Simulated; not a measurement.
# Te2Ir2Rb2, PBE with spin-orbit coupling: a self-consistent calculation at fixed positions

Program: an electronic-structure code (development build), plane waves with its own PAW datasets. The cell is a known structure type with other elements put in, at an estimated volume. It was generated, and needn't be a real material.

## Input

Lengths are in Å, energies in eV and positions fractional. Keys for the starting density, mixing and convergence are left out.

```yaml
crystal:
  lattice:
    - [5.836079, 0.0, 0.0]
    - [0.0, 4.992521, 0.0]
    - [0.0, 0.0, 7.083717]
  atoms:
    - { symbol: Te, position: [0.25, 0.0, 0.2965] }
    - { symbol: Te, position: [0.75, 0.0, 0.7035] }
    - { symbol: Ir, position: [0.0, 0.0, 0.0], spin: 1, spin_axis: [0.0, 0.0, 1.0] }
    - { symbol: Ir, position: [0.5, 0.0, 0.0], spin: 1, spin_axis: [0.0, 0.0, 1.0] }
    - { symbol: Rb, position: [0.25, 0.5, 0.7073] }
    - { symbol: Rb, position: [0.75, 0.5, 0.2927] }
kpoints:
  mp_grid: { grid: [3, 4, 3], shift: [0.5, 0.0, 0.0] }
magnetization:
  noncollinear: true
  spin_orbit: true
scf:
  occupations: { method: fermi_dirac }
hamiltonian:
  pseudopotentials: { kind: paw_fr }
  xc: pbe
basis:
  ecutwfc: 420
```

## Result

- Free energy: -44435.2376 eV per cell, -7405.8729 eV per atom (its zero depends on the PAW datasets)
- Energy extrapolated to zero smearing: -44435.1189 eV per cell
- Valence electrons: 84
- k-points at the start of the run: 12
- Spin: spinor wavefunctions
- Total spin moment of the cell: about (0.0, 0.0, 0.1) μB

Electrons near each atom are the smooth valence density's integral over a sphere (radii in Å: Te 1.40, Ir 1.40, Rb 1.40). The spheres may overlap, only waves up to 11 Å⁻¹ are summed, and the values aren't ionic charges. The spin moments are the program's own, under a smooth weight round each atom that overlaps its neighbours', so an atom can show some of a neighbour's spin and they needn't add up to the total.

| Atom | Electrons | Spin moment (x, y, z), μB |
|---|---|---|
| Te 1 | 14.24 | 0.00, 0.00, 0.01 |
| Te 2 | 14.24 | 0.00, 0.00, 0.01 |
| Ir 3 | 15.79 | -0.01, 0.00, 0.05 |
| Ir 4 | 15.79 | 0.01, 0.00, 0.05 |
| Rb 5 | 7.47 | 0.00, 0.00, 0.00 |
| Rb 6 | 7.47 | 0.00, 0.00, 0.00 |

Long-wave Fourier components of the smooth valence density, as its integral over the cell times exp(-iG·r), in electrons:

| h k l | d, Å | Re | Im |
|---|---|---|---|
| 0 0 1 | 7.084 | 18.6 | 0.00 |
| 0 1 0 | 4.992 | 40.5 | 0.00 |
| 1 0 1 | 4.504 | -11.8 | 0.00 |
| 1 0 -1 | 4.504 | 11.8 | 0.00 |
| 0 1 1 | 4.081 | 21.3 | 0.00 |
| 0 1 -1 | 4.081 | 21.3 | 0.00 |
| 0 0 2 | 3.542 | -3.60 | 0.00 |
| 1 1 1 | 3.344 | -28.7 | 0.00 |
| 1 1 -1 | 3.344 | 28.7 | 0.00 |
| 1 -1 1 | 3.344 | -28.7 | 0.00 |
| 1 -1 -1 | 3.344 | 28.7 | 0.00 |
| 1 0 2 | 3.028 | 6.17 | 0.00 |
| 1 0 -2 | 3.028 | -6.17 | 0.00 |
| 2 0 0 | 2.918 | -6.96 | 0.00 |

This state isn't known to be the ground state.
